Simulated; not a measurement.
# Cu2Bi2S2, a composed functional: a self-consistent calculation at fixed positions

Program: an electronic-structure code (development build), plane waves with its own PAW datasets. The cell is a known structure type with other elements put in, at an estimated volume. It was generated, and needn't be a real material.

## Input

Lengths are in Å, energies in eV and positions fractional. Keys for the starting density, mixing and convergence are left out.

```yaml
crystal:
  lattice:
    - [5.09492686, 0.0, 0.0]
    - [0.0, 6.1185117, 0.0]
    - [0.0, 0.0, 3.77231625]
  atoms:
    - { symbol: Cu, position: [0.2806, 0.0, 0.0], spin: 1.0 }
    - { symbol: Cu, position: [0.7194, 0.5, 0.5], spin: 1.0 }
    - { symbol: Bi, position: [0.0412, 0.374, 0.0], spin: 0.0 }
    - { symbol: Bi, position: [0.9588, 0.874, 0.5], spin: 0.0 }
    - { symbol: S, position: [0.454, 0.6337, 0.0], spin: 0.0 }
    - { symbol: S, position: [0.546, 0.1337, 0.5], spin: 0.0 }
kpoints:
  mp_grid: { grid: [2, 2, 3], shift: [0, 0, 0] }
magnetization:
  spin_polarized: true
scf:
  occupations: { method: fermi_dirac }
hamiltonian:
  pseudopotentials: { kind: paw }
  xc:
    exchange: pbe
    correlation: pbe
    exx: { coeff: 0.15, omega: 0.103 }
basis:
  ecutwfc: 420
```

## Result

The hybrid ran on the mesh above. Its free energy and density were then corrected to a 4×3×5 mesh, by adding the change that a PBE run showed between the two meshes.

- Free energy: -39851.6571 eV per cell, -6641.9429 eV per atom (its zero depends on the PAW datasets)
- Valence electrons: 80
- k-points at the start of the run: 8
- Spin: collinear, with every site's spin moment under 0.01 μB

Electrons near each atom are the smooth valence density's integral over a sphere (radii in Å: Cu 1.40, Bi 1.40, S 1.32). The spheres may overlap, only waves up to 11 Å⁻¹ are summed, and the values aren't ionic charges.

| Atom | Electrons |
|---|---|
| Cu 1 | 18.76 |
| Cu 2 | 18.76 |
| Bi 3 | 12.87 |
| Bi 4 | 12.87 |
| S 5 | 5.34 |
| S 6 | 5.34 |

Long-wave Fourier components of the smooth valence density, as its integral over the cell times exp(-iG·r), in electrons:

| h k l | d, Å | Re | Im |
|---|---|---|---|
| 1 0 0 | 5.095 | 7.23 | 0.00 |
| 1 1 0 | 3.915 | -2.04 | -26.6 |
| 1 -1 0 | 3.915 | 2.04 | -26.6 |
| 0 1 1 | 3.211 | 14.3 | -7.65 |
| 0 1 -1 | 3.211 | 14.3 | -7.65 |
| 0 2 0 | 3.059 | 28.7 | 10.6 |
| 1 0 1 | 3.032 | 0.00 | -34.4 |
| 1 0 -1 | 3.032 | 0.00 | -34.4 |
| 1 1 1 | 2.717 | -12.0 | -12.7 |
| 1 1 -1 | 2.717 | -12.0 | -12.7 |
| 1 -1 1 | 2.717 | -12.0 | 12.7 |
| 1 -1 -1 | 2.717 | -12.0 | 12.7 |
| 1 2 0 | 2.623 | -4.86 | 16.8 |
| 1 -2 0 | 2.623 | -4.86 | -16.8 |

This state isn't known to be the ground state.
